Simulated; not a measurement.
# SmBr3Rb, r2SCAN +U with spin-orbit coupling: a self-consistent calculation at fixed positions

Program: an electronic-structure code (development build), plane waves with its own PAW datasets. The cell is a known structure type with other elements put in, at an estimated volume. It was generated, and needn't be a real material.

## Input

Lengths are in Å, energies in eV and positions fractional. Keys for the starting density, mixing and convergence are left out.

```yaml
crystal:
  lattice:
    - [6.20783993, 0.0, 0.0]
    - [0.0, 6.20783993, 0.0]
    - [0.0, 0.0, 6.20783993]
  atoms:
    - { symbol: Sm, position: [0.0, 0.0, 0.0] }
    - { symbol: Br, position: [0.5, 0.0, 0.0] }
    - { symbol: Br, position: [0.0, 0.5, 0.0] }
    - { symbol: Br, position: [0.0, 0.0, 0.5] }
    - { symbol: Rb, position: [0.5, 0.5, 0.5] }
kpoints:
  mp_grid: { grid: [3, 3, 3], shift: [0.0, 0.0, 0.0] }
magnetization:
  noncollinear: true
  spin_orbit: true
scf:
  occupations: { method: fermi_dirac }
hamiltonian:
  pseudopotentials: { kind: paw_fr }
  xc: r2scan
  hubbard:
    projectors: all-electron-ortho-atomic
    sites: [{ species: Sm, l: f, u_eff: 4.25 }]
basis:
  ecutwfc: 500
```

## Result

- Free energy: -19888.0417 eV per cell, -3977.6083 eV per atom (its zero depends on the PAW datasets)
- Energy extrapolated to zero smearing: -19888.0414 eV per cell
- Valence electrons: 46
- k-points at the start of the run: 14 (the crystal's symmetry wasn't imposed)
- Spin: spinor wavefunctions, with every site's spin moment under 0.01 μB

Electrons near each atom are the smooth valence density's integral over a sphere (radii in Å: Sm 1.40, Br 1.40, Rb 1.40). The spheres may overlap, only waves up to 11 Å⁻¹ are summed, and the values aren't ionic charges.

| Atom | Electrons |
|---|---|
| Sm 1 | 13.70 |
| Br 2 | 6.10 |
| Br 3 | 6.10 |
| Br 4 | 6.10 |
| Rb 5 | 7.41 |

Eigenvalues of the Hubbard occupation matrices (spin and orbital together):

- Sm 1 4f: 0.00 0.00 0.00 0.00 0.00 0.00 0.00 0.00 1.00 1.00 1.00 1.00 1.00 1.00

Long-wave Fourier components of the smooth valence density, as its integral over the cell times exp(-iG·r), in electrons:

| h k l | d, Å | Re | Im |
|---|---|---|---|
| 0 0 1 | 6.208 | 12.1 | 0.00 |
| 0 1 0 | 6.208 | 12.1 | 0.00 |
| 1 0 0 | 6.208 | 12.1 | 0.00 |
| 0 1 1 | 4.390 | 12.6 | 0.00 |
| 0 1 -1 | 4.390 | 12.6 | 0.00 |
| 1 0 1 | 4.390 | 12.6 | 0.00 |
| 1 0 -1 | 4.390 | 12.6 | 0.00 |
| 1 1 0 | 4.390 | 12.6 | 0.00 |
| 1 -1 0 | 4.390 | 12.6 | 0.00 |
| 1 1 1 | 3.584 | -6.36 | 0.00 |
| 1 1 -1 | 3.584 | -6.36 | 0.00 |
| 1 -1 1 | 3.584 | -6.36 | 0.00 |
| 1 -1 -1 | 3.584 | -6.36 | 0.00 |
| 0 0 2 | 3.104 | 22.8 | 0.00 |

A later search on this cell and these settings reached a state 1062 meV per atom lower, so the state above isn't the ground state. An open f shell has many self-consistent states, and a run often ends in a higher one.
